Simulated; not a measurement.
# Se, r2SCAN: a self-consistent calculation at fixed positions

Program: an electronic-structure code (development build), plane waves with its own PAW datasets. The system is an isolated atom, molecule or cluster in a periodic box.

## Input

Lengths are in Å, energies in eV and positions fractional. Keys for the starting density, mixing and convergence are left out.

```yaml
crystal:
  lattice:
    - [8.625713, 0.0, 0.0]
    - [0.0, 8.625713, 0.0]
    - [0.0, 0.0, 8.625713]
  atoms:
    - { symbol: Se, position: [0.5, 0.5, 0.5], spin: 2.0 }
kpoints:
  mp_grid: { grid: [1, 1, 1], shift: [0.0, 0.0, 0.0] }
magnetization:
  spin_polarized: true
scf:
  occupations: { method: methfessel_paxton, width: 0.0978 }
hamiltonian:
  pseudopotentials: { kind: paw }
  xc: r2scan
basis:
  ecutwfc: 500
```

## Result

- Free energy: -5475.5970 eV per cell, -5475.5970 eV per atom (its zero depends on the PAW datasets)
- Energy extrapolated to zero smearing: -5475.5970 eV per cell
- Valence electrons: 16
- k-points at the start of the run: 1 (the crystal's symmetry wasn't imposed)
- Spin: collinear
- Total spin moment of the cell: about 2.0 μB

Electrons near each atom are the smooth valence density's integral over a sphere (radii in Å: Se 1.40). The spheres may overlap, only waves up to 11 Å⁻¹ are summed, and the values aren't ionic charges. The spin moments are the program's own, from other spheres that don't overlap.

| Atom | Electrons | Spin moment, μB |
|---|---|---|
| Se 1 | 14.48 | 2.00 |

Long-wave Fourier components of the smooth valence density, as its integral over the cell times exp(-iG·r), in electrons:

| h k l | d, Å | Re | Im |
|---|---|---|---|
| 0 0 1 | 8.626 | -15.1 | 0.00 |
| 0 1 0 | 8.626 | -15.1 | 0.00 |
| 1 0 0 | 8.626 | -15.1 | 0.00 |
| 0 1 1 | 6.099 | 14.4 | 0.00 |
| 0 1 -1 | 6.099 | 14.2 | 0.00 |
| 1 0 1 | 6.099 | 14.4 | 0.00 |
| 1 0 -1 | 6.099 | 14.2 | 0.00 |
| 1 1 0 | 6.099 | 14.2 | 0.00 |
| 1 -1 0 | 6.099 | 14.4 | 0.00 |
| 1 1 1 | 4.980 | -13.7 | 0.00 |
| 1 1 -1 | 4.980 | -13.3 | 0.00 |
| 1 -1 1 | 4.980 | -13.7 | 0.00 |
| 1 -1 -1 | 4.980 | -13.7 | 0.00 |
| 0 0 2 | 4.313 | 12.9 | 0.00 |

This state isn't known to be the ground state.
